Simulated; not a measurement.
# AsO6MgSr2, r2SCAN: a self-consistent calculation at fixed positions

Program: an electronic-structure code (development build), plane waves with its own PAW datasets. The cell is a known structure type with other elements put in, then strained and with its atoms displaced. It was generated, and needn't be a real material.

## Input

Lengths are in Å, energies in eV and positions fractional. Keys for the starting density, mixing and convergence are left out.

```yaml
crystal:
  lattice:
    - [-0.167084, 5.949634, -0.032796]
    - [5.857812, -0.167084, 0.028021]
    - [2.825437, 2.914597, -4.05851]
  atoms:
    - { symbol: As, position: [0.997358, 0.967183, 0.970595] }
    - { symbol: O, position: [0.261271, 0.238662, 0.98053] }
    - { symbol: O, position: [0.232487, 0.710192, 0.97586] }
    - { symbol: O, position: [0.757268, 0.733027, 0.978759] }
    - { symbol: O, position: [0.772268, 0.264058, 0.000806] }
    - { symbol: Mg, position: [0.500699, 0.525878, 0.944325] }
    - { symbol: O, position: [0.254912, 0.263229, 0.471091] }
    - { symbol: O, position: [0.765565, 0.72926, 0.464007] }
    - { symbol: Sr, position: [0.764821, 0.312814, 0.447767] }
    - { symbol: Sr, position: [0.284833, 0.70558, 0.473466] }
kpoints:
  mp_grid: { grid: [4, 4, 5], shift: [0.5, 0.5, 0.5] }
magnetization:
  spin_polarized: false
scf:
  occupations: { method: fermi_dirac }
  lower_state_search: "off"
hamiltonian:
  pseudopotentials: { kind: paw }
  xc: r2scan
basis:
  ecutwfc: 500
```

## Result

- Free energy: -17317.3857 eV per cell, -1731.7386 eV per atom (its zero depends on the PAW datasets)
- Energy extrapolated to zero smearing: -17317.2872 eV per cell
- Valence electrons: 81
- k-points at the start of the run: 40
- Spin: not polarised

Electrons near each atom are the smooth valence density's integral over a sphere (radii in Å: As 1.40, O 0.95, Mg 1.40, Sr 1.40). The spheres may overlap, only waves up to 11 Å⁻¹ are summed, and the values aren't ionic charges.

| Atom | Electrons |
|---|---|
| As 1 | 14.23 |
| O 2 | 5.54 |
| O 3 | 5.64 |
| O 4 | 5.68 |
| O 5 | 5.49 |
| Mg 6 | 9.77 |
| O 7 | 5.57 |
| O 8 | 5.66 |
| Sr 9 | 8.02 |
| Sr 10 | 7.96 |

Long-wave Fourier components of the smooth valence density, as its integral over the cell times exp(-iG·r), in electrons:

| h k l | d, Å | Re | Im |
|---|---|---|---|
| 1 0 1 | 4.819 | 8.04 | -0.17 |
| 1 0 0 | 4.769 | 4.61 | 0.35 |
| 0 1 0 | 4.766 | -4.10 | 3.91 |
| 0 1 1 | 4.724 | 4.94 | 3.57 |
| 1 -1 0 | 4.292 | 18.0 | -1.23 |
| 1 1 1 | 4.056 | 15.7 | 6.98 |
| 0 0 1 | 4.056 | 17.2 | 1.76 |
| 2 0 1 | 2.971 | 16.5 | 4.10 |
| 1 -1 1 | 2.970 | 14.9 | 3.64 |
| 1 -1 -1 | 2.927 | 15.2 | -6.12 |
| 0 2 1 | 2.925 | 14.3 | 4.08 |
| 1 1 2 | 2.869 | 13.4 | 7.36 |
| 1 1 0 | 2.866 | 15.2 | -0.21 |
| 2 -1 1 | 2.583 | -3.53 | -3.00 |

This state isn't known to be the ground state.
